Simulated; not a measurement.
# Sb2Cd2Br2S4, PBE: a self-consistent calculation at fixed positions

Program: an electronic-structure code (development build), plane waves with its own PAW datasets. The cell matches entry 4001492 of the Crystallography Open Database, at 1.028 times its volume per atom.

## Input

Lengths are in Å, energies in eV and positions fractional. Keys for the starting density, mixing and convergence are left out.

```yaml
crystal:
  lattice:
    - [0.0, 3.96789, 0.0]
    - [6.529708, -1.983945, 0.0]
    - [0.188906, 0.0, -9.749836]
  atoms:
    - { symbol: Sb, position: [0.28673, 0.57346, 0.31185] }
    - { symbol: Sb, position: [0.71327, 0.42654, 0.68815] }
    - { symbol: Cd, position: [0.0, 0.0, 0.0] }
    - { symbol: Cd, position: [0.0, 0.0, 0.5] }
    - { symbol: Br, position: [0.36487, 0.72974, 0.92411] }
    - { symbol: Br, position: [0.63513, 0.27026, 0.07589] }
    - { symbol: S, position: [0.35424, 0.70848, 0.54971] }
    - { symbol: S, position: [0.64576, 0.29152, 0.45029] }
    - { symbol: S, position: [0.91539, 0.83078, 0.25877] }
    - { symbol: S, position: [0.08461, 0.16922, 0.74123] }
kpoints:
  mp_grid: { grid: [5, 3, 2], shift: [0.5, 0.5, 0.0] }
magnetization:
  spin_polarized: false
scf:
  occupations: { method: fermi_dirac }
  lower_state_search: "off"
hamiltonian:
  pseudopotentials: { kind: paw }
  xc: pbe
basis:
  ecutwfc: 420
```

## Result

- Free energy: -38657.6689 eV per cell, -3865.7669 eV per atom (its zero depends on the PAW datasets)
- Energy extrapolated to zero smearing: -38657.6688 eV per cell
- Valence electrons: 108
- k-points at the start of the run: 16
- Spin: not polarised

Electrons near each atom are the smooth valence density's integral over a sphere (radii in Å: Sb 1.40, Cd 1.40, Br 1.40, S 1.32). The spheres may overlap, only waves up to 11 Å⁻¹ are summed, and the values aren't ionic charges.

| Atom | Electrons |
|---|---|
| Sb 1 | 12.88 |
| Sb 2 | 12.88 |
| Cd 3 | 18.60 |
| Cd 4 | 18.63 |
| Br 5 | 6.06 |
| Br 6 | 6.06 |
| S 7 | 5.29 |
| S 8 | 5.29 |
| S 9 | 5.28 |
| S 10 | 5.28 |

Long-wave Fourier components of the smooth valence density, as its integral over the cell times exp(-iG·r), in electrons:

| h k l | d, Å | Re | Im |
|---|---|---|---|
| 0 0 1 | 9.750 | -10.3 | 0.00 |
| 0 1 0 | 6.529 | 13.7 | 0.00 |
| 0 1 1 | 5.474 | 19.7 | 0.00 |
| 0 1 -1 | 5.377 | -1.40 | 0.00 |
| 0 0 2 | 4.875 | 21.2 | 0.00 |
| 0 1 2 | 3.943 | 28.8 | 0.00 |
| 0 1 -2 | 3.870 | 48.3 | 0.00 |
| 1 0 0 | 3.796 | 22.3 | 0.00 |
| 1 -1 0 | 3.796 | 22.3 | 0.00 |
| 1 0 1 | 3.545 | -9.44 | 0.00 |
| 1 -1 -1 | 3.545 | -9.44 | 0.00 |
| 1 0 -1 | 3.531 | 11.1 | 0.00 |
| 1 -1 1 | 3.531 | 11.1 | 0.00 |
| 0 2 0 | 3.264 | 24.8 | 0.00 |

This state isn't known to be the ground state.
